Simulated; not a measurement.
# K2H2F4Pd4Pb2Bi2, r2SCAN: a self-consistent calculation at fixed positions

Program: an electronic-structure code (development build), plane waves with its own PAW datasets. The cell is a stack of two films. It was generated, and needn't be a real material.

## Input

Lengths are in Å, energies in eV and positions fractional. Keys for the starting density, mixing and convergence are left out.

```yaml
crystal:
  lattice:
    - [5.537164, 0.000454, 0.012999]
    - [-0.97272, -5.437715, 0.012003]
    - [0.025107, -0.02803, 10.693879]
  atoms:
    - { symbol: K, position: [0.243014, 0.441476, 0.230247] }
    - { symbol: K, position: [0.740311, 0.940747, 0.228114] }
    - { symbol: H, position: [0.486594, 0.189404, 0.04997] }
    - { symbol: H, position: [0.996149, 0.687236, 0.050054] }
    - { symbol: F, position: [0.487511, 0.185514, 0.149628] }
    - { symbol: F, position: [0.858014, 0.82693, 0.050285] }
    - { symbol: F, position: [0.989824, 0.689423, 0.308277] }
    - { symbol: F, position: [0.136251, 0.549368, 0.049798] }
    - { symbol: Pd, position: [0.866594, 0.304807, 0.502285] }
    - { symbol: Pd, position: [0.454105, 0.890455, 0.507351] }
    - { symbol: Pd, position: [0.403264, 0.35027, 0.85685] }
    - { symbol: Pd, position: [0.914445, 0.844975, 0.856493] }
    - { symbol: Pb, position: [0.889055, 0.333455, 0.789689] }
    - { symbol: Pb, position: [0.407729, 0.843084, 0.801891] }
    - { symbol: Bi, position: [0.930199, 0.824282, 0.563474] }
    - { symbol: Bi, position: [0.379862, 0.368431, 0.564489] }
kpoints:
  mp_grid: { grid: [4, 4, 2], shift: [0.5, 0.0, 0.0] }
magnetization:
  spin_polarized: false
scf:
  occupations: { method: fermi_dirac }
  lower_state_search: "off"
hamiltonian:
  pseudopotentials: { kind: paw }
  xc: r2scan
basis:
  ecutwfc: 500
```

## Result

- Free energy: -82965.5417 eV per cell, -5185.3464 eV per atom (its zero depends on the PAW datasets)
- Energy extrapolated to zero smearing: -82965.4840 eV per cell
- Valence electrons: 178
- k-points at the start of the run: 16
- Spin: not polarised

Electrons near each atom are the smooth valence density's integral over a sphere (radii in Å: K 1.40, H 0.66, F 0.96, Pd 1.40, Pb 1.40, Bi 1.40). The spheres may overlap, only waves up to 11 Å⁻¹ are summed, and the values aren't ionic charges.

| Atom | Electrons |
|---|---|
| K 1 | 8.06 |
| K 2 | 8.06 |
| H 3 | 0.77 |
| H 4 | 0.81 |
| F 5 | 6.81 |
| F 6 | 6.82 |
| F 7 | 6.72 |
| F 8 | 6.79 |
| Pd 9 | 17.23 |
| Pd 10 | 17.24 |
| Pd 11 | 17.22 |
| Pd 12 | 17.30 |
| Pb 13 | 12.00 |
| Pb 14 | 12.01 |
| Bi 15 | 12.77 |
| Bi 16 | 12.82 |

Long-wave Fourier components of the smooth valence density, as its integral over the cell times exp(-iG·r), in electrons:

| h k l | d, Å | Re | Im |
|---|---|---|---|
| 0 0 1 | 10.694 | -13.0 | 31.0 |
| 1 0 0 | 5.450 | 5.80 | 4.16 |
| 0 1 0 | 5.438 | 1.06 | 5.02 |
| 0 0 2 | 5.347 | 12.8 | 9.33 |
| 1 0 1 | 4.867 | 4.55 | -8.58 |
| 0 1 1 | 4.857 | -1.71 | 6.09 |
| 1 0 -1 | 4.845 | 2.90 | -1.99 |
| 0 1 -1 | 4.837 | -7.28 | 4.56 |
| 1 -1 0 | 4.241 | 0.90 | 1.35 |
| 1 -1 1 | 3.943 | 26.1 | 1.28 |
| 1 -1 -1 | 3.942 | 15.0 | -16.9 |
| 1 0 2 | 3.828 | -0.78 | 7.67 |
| 0 1 2 | 3.822 | -1.34 | -0.04 |
| 1 0 -2 | 3.806 | 2.05 | -0.76 |

This state isn't known to be the ground state.
